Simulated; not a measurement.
# Cu2O4H4, r2SCAN: a self-consistent calculation at fixed positions

Program: an electronic-structure code (development build), plane waves with its own PAW datasets. The cell is a slab in vacuum. It was generated, and needn't be a real material.

## Input

Lengths are in Å, energies in eV and positions fractional. Keys for the starting density, mixing and convergence are left out.

```yaml
crystal:
  lattice:
    - [2.999693, 0.0, 0.0]
    - [-1.561062, -7.473419, 0.0]
    - [0.0, 0.0, 19.69908855]
  atoms:
    - { symbol: Cu, position: [0.738864, 0.575204, 0.43922207], spin: 1.0 }
    - { symbol: Cu, position: [0.089315, 0.177468, 0.47681326], spin: 1.0 }
    - { symbol: O, position: [0.353807, 0.681403, 0.48588199] }
    - { symbol: O, position: [0.526, 0.060411, 0.43149205] }
    - { symbol: O, position: [0.016048, 0.966021, 0.56850796] }
    - { symbol: O, position: [0.685507, 0.334102, 0.51102248] }
    - { symbol: H, position: [0.383039, 0.679422, 0.53362817] }
    - { symbol: H, position: [0.453233, 0.929676, 0.44044912] }
    - { symbol: H, position: [0.938899, 0.864686, 0.5286684] }
    - { symbol: H, position: [0.729632, 0.425956, 0.54575238] }
kpoints:
  mp_grid: { grid: [6, 3, 1], shift: [0.5, 0.0, 0.0] }
magnetization:
  spin_polarized: true
scf:
  occupations: { method: fermi_dirac }
hamiltonian:
  pseudopotentials: { kind: paw }
  xc: r2scan
efield:
  axis: 3
  dipole_correction: true
basis:
  ecutwfc: 500
```

## Result

- Free energy: -15594.2949 eV per cell, -1559.4295 eV per atom (its zero depends on the PAW datasets)
- Energy extrapolated to zero smearing: -15594.2620 eV per cell
- Valence electrons: 66
- k-points at the start of the run: 9
- Spin: collinear
- Total spin moment of the cell: about 2.0 μB

Electrons near each atom are the smooth valence density's integral over a sphere (radii in Å: Cu 1.40, O 0.95, H 0.66). The spheres may overlap, only waves up to 11 Å⁻¹ are summed, and the values aren't ionic charges. The spin moments are the program's own, from other spheres that don't overlap.

| Atom | Electrons | Spin moment, μB |
|---|---|---|
| Cu 1 | 18.67 | 0.19 |
| Cu 2 | 18.74 | 0.73 |
| O 3 | 5.92 | 0.03 |
| O 4 | 5.83 | 0.09 |
| O 5 | 5.48 | 0.32 |
| O 6 | 5.85 | 0.05 |
| H 7 | 1.10 | 0.00 |
| H 8 | 0.99 | 0.00 |
| H 9 | 0.81 | -0.01 |
| H 10 | 1.04 | 0.00 |

Long-wave Fourier components of the smooth valence density, as its integral over the cell times exp(-iG·r), in electrons:

| h k l | d, Å | Re | Im |
|---|---|---|---|
| 0 0 1 | 19.699 | -62.6 | -9.52 |
| 0 0 2 | 9.850 | 53.3 | 17.6 |
| 0 1 0 | 7.473 | -1.91 | -7.29 |
| 0 1 1 | 6.987 | 1.98 | 12.0 |
| 0 1 -1 | 6.987 | 1.89 | 3.16 |
| 0 0 3 | 6.566 | -39.8 | -23.2 |
| 0 1 2 | 5.954 | -1.92 | -16.4 |
| 0 1 -2 | 5.954 | -1.95 | -0.49 |
| 0 1 3 | 4.933 | 1.44 | 19.5 |
| 0 1 -3 | 4.933 | 2.00 | -0.24 |
| 0 0 4 | 4.925 | 25.0 | 25.7 |
| 0 1 4 | 4.112 | -0.26 | -20.6 |
| 0 1 -4 | 4.112 | -1.91 | -0.97 |
| 0 0 5 | 3.940 | -11.2 | -25.3 |

This state isn't known to be the ground state.
